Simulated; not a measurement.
# AsSi, PBE: a self-consistent calculation at fixed positions

Program: an electronic-structure code (development build), plane waves with its own PAW datasets. The cell is a known structure type with other elements put in, then strained and with its atoms displaced. It was generated, and needn't be a real material.

## Input

Lengths are in Å, energies in eV and positions fractional. Keys for the starting density, mixing and convergence are left out.

```yaml
crystal:
  lattice:
    - [-0.033542, 3.402815, 0.072636]
    - [3.766223, -0.033542, 0.054178]
    - [1.823814, 1.627623, -2.858087]
  atoms:
    - { symbol: As, position: [0.520783, 0.344143, 0.1278] }
    - { symbol: Si, position: [0.957763, 0.008001, 0.035819] }
kpoints:
  mp_grid: { grid: [6, 6, 6], shift: [0.5, 0.0, 0.5] }
magnetization:
  spin_polarized: false
scf:
  occupations: { method: fermi_dirac }
  lower_state_search: "off"
hamiltonian:
  pseudopotentials: { kind: paw }
  xc: pbe
basis:
  ecutwfc: 420
```

## Result

- Free energy: -5490.3047 eV per cell, -2745.1524 eV per atom (its zero depends on the PAW datasets)
- Energy extrapolated to zero smearing: -5490.2911 eV per cell
- Valence electrons: 19
- k-points at the start of the run: 108
- Spin: not polarised

Electrons near each atom are the smooth valence density's integral over a sphere (radii in Å: As 1.40, Si 1.40). The spheres may overlap, only waves up to 11 Å⁻¹ are summed, and the values aren't ionic charges.

| Atom | Electrons |
|---|---|
| As 1 | 14.41 |
| Si 2 | 3.65 |

Long-wave Fourier components of the smooth valence density, as its integral over the cell times exp(-iG·r), in electrons:

| h k l | d, Å | Re | Im |
|---|---|---|---|
| 0 1 0 | 3.207 | -4.60 | -8.79 |
| 0 1 1 | 3.122 | -9.06 | -2.17 |
| 1 0 0 | 2.992 | -8.97 | 1.59 |
| 0 0 1 | 2.919 | 7.82 | -7.34 |
| 1 0 1 | 2.887 | -4.90 | 7.92 |
| 1 -1 0 | 2.548 | 4.42 | -7.80 |
| 1 1 1 | 2.499 | 9.32 | 0.40 |
| 1 1 0 | 1.947 | 4.63 | 5.22 |
| 1 -1 -1 | 1.930 | 6.47 | -2.08 |
| 1 -1 1 | 1.909 | -2.31 | -6.35 |
| 0 2 1 | 1.882 | 2.53 | 6.07 |
| 1 1 2 | 1.853 | 4.75 | -4.53 |
| 0 1 -1 | 1.750 | 1.27 | -6.09 |
| 1 0 -1 | 1.720 | -4.88 | -3.72 |

This state isn't known to be the ground state.
